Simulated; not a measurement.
# LaRhGe3, PBE: a self-consistent calculation at fixed positions

Program: an electronic-structure code (development build), plane waves with its own PAW datasets. The cell is a known structure type with other elements put in, then strained and with its atoms displaced. It was generated, and needn't be a real material.

## Input

Lengths are in Å, energies in eV and positions fractional. Keys for the starting density, mixing and convergence are left out.

```yaml
crystal:
  lattice:
    - [-0.025736, 4.434121, -0.009759]
    - [4.120667, -0.025736, -0.026796]
    - [2.078068, 2.215338, -5.004252]
  atoms:
    - { symbol: La, position: [0.984571, 0.998323, 0.017623] }
    - { symbol: Rh, position: [0.665861, 0.664038, 0.66184] }
    - { symbol: Ge, position: [0.423442, 0.443396, 0.137216] }
    - { symbol: Ge, position: [0.769449, 0.271504, 0.4773] }
    - { symbol: Ge, position: [0.269551, 0.765769, 0.487802] }
kpoints:
  mp_grid: { grid: [5, 5, 4], shift: [0.5, 0.5, 0.0] }
magnetization:
  spin_polarized: false
scf:
  occupations: { method: fermi_dirac }
  lower_state_search: "off"
hamiltonian:
  pseudopotentials: { kind: paw }
  xc: pbe
basis:
  ecutwfc: 420
```

## Result

- Free energy: -25540.8895 eV per cell, -5108.1779 eV per atom (its zero depends on the PAW datasets)
- Energy extrapolated to zero smearing: -25540.8579 eV per cell
- Valence electrons: 70
- k-points at the start of the run: 51
- Spin: not polarised

Electrons near each atom are the smooth valence density's integral over a sphere (radii in Å: La 1.40, Rh 1.40, Ge 1.40). The spheres may overlap, only waves up to 11 Å⁻¹ are summed, and the values aren't ionic charges.

| Atom | Electrons |
|---|---|
| La 1 | 8.34 |
| Rh 2 | 16.84 |
| Ge 3 | 13.18 |
| Ge 4 | 13.46 |
| Ge 5 | 13.25 |

Long-wave Fourier components of the smooth valence density, as its integral over the cell times exp(-iG·r), in electrons:

| h k l | d, Å | Re | Im |
|---|---|---|---|
| 0 0 1 | 4.986 | -16.2 | -0.45 |
| 1 0 1 | 4.058 | -9.71 | -7.56 |
| 1 0 0 | 4.045 | -10.5 | 6.77 |
| 0 1 1 | 3.825 | -10.1 | -6.59 |
| 0 1 0 | 3.791 | -11.5 | 7.19 |
| 1 -1 0 | 3.037 | 5.08 | 1.55 |
| 1 1 1 | 3.000 | 5.16 | 2.83 |
| 1 0 2 | 2.665 | 8.65 | 8.66 |
| 1 0 -1 | 2.654 | 10.0 | -8.21 |
| 0 1 2 | 2.603 | 11.4 | 8.92 |
| 1 -1 -1 | 2.601 | 20.4 | -1.95 |
| 1 -1 1 | 2.586 | 22.2 | 3.79 |
| 1 1 2 | 2.585 | 20.8 | 0.09 |
| 0 1 -1 | 2.571 | 9.96 | -8.27 |

This state isn't known to be the ground state.
